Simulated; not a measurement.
# Sb2Au2Eu2, PBE: a self-consistent calculation at fixed positions

Program: an electronic-structure code (development build), plane waves with its own PAW datasets. The cell is strained, with displaced atoms. It was generated, and needn't be a real material.

## Input

Lengths are in Å, energies in eV and positions fractional. Keys for the starting density, mixing and convergence are left out.

```yaml
crystal:
  lattice:
    - [2.370776, 4.102237, 0.074256]
    - [-2.173879, 3.988559, 0.027079]
    - [0.085744, 0.106336, 7.823797]
  atoms:
    - { symbol: Sb, position: [0.346896, 0.320425, 0.249268] }
    - { symbol: Sb, position: [0.675834, 0.671153, 0.755675] }
    - { symbol: Au, position: [0.342543, 0.33778, 0.749746] }
    - { symbol: Au, position: [0.661245, 0.662863, 0.248512] }
    - { symbol: Eu, position: [0.002635, 0.998692, 0.998002] }
    - { symbol: Eu, position: [0.002424, 0.00388, 0.493689] }
kpoints:
  mp_grid: { grid: [5, 5, 3], shift: [0.5, 0.5, 0.5] }
magnetization:
  spin_polarized: false
scf:
  occupations: { method: fermi_dirac }
  lower_state_search: "off"
hamiltonian:
  pseudopotentials: { kind: paw }
  xc: pbe
basis:
  ecutwfc: 420
```

## Result

- Free energy: -56791.9695 eV per cell, -9465.3283 eV per atom (its zero depends on the PAW datasets)
- Energy extrapolated to zero smearing: -56791.1000 eV per cell
- Valence electrons: 102
- k-points at the start of the run: 38
- Spin: not polarised

Electrons near each atom are the smooth valence density's integral over a sphere (radii in Å: Sb 1.40, Au 1.40, Eu 1.40). The spheres may overlap, only waves up to 11 Å⁻¹ are summed, and the values aren't ionic charges.

| Atom | Electrons |
|---|---|
| Sb 1 | 13.35 |
| Sb 2 | 13.33 |
| Au 3 | 18.01 |
| Au 4 | 18.03 |
| Eu 5 | 14.77 |
| Eu 6 | 14.76 |

Long-wave Fourier components of the smooth valence density, as its integral over the cell times exp(-iG·r), in electrons:

| h k l | d, Å | Re | Im |
|---|---|---|---|
| 0 0 1 | 7.821 | 0.70 | -0.42 |
| 1 0 0 | 4.043 | -2.77 | 0.61 |
| 1 1 0 | 4.041 | -0.34 | 0.13 |
| 0 0 2 | 3.910 | -26.1 | 1.60 |
| 0 1 0 | 3.878 | -1.05 | -0.42 |
| 1 0 1 | 3.638 | 4.97 | 1.09 |
| 1 1 1 | 3.627 | -7.31 | -0.79 |
| 1 1 -1 | 3.553 | 6.73 | 0.69 |
| 1 0 -1 | 3.547 | -5.38 | -0.28 |
| 0 1 -1 | 3.482 | -4.88 | 1.56 |
| 0 1 1 | 3.467 | 4.41 | -0.06 |
| 1 0 2 | 2.855 | 38.6 | -0.17 |
| 1 1 2 | 2.846 | 37.5 | -0.24 |
| 1 1 -2 | 2.775 | 35.7 | -1.71 |

This state isn't known to be the ground state.
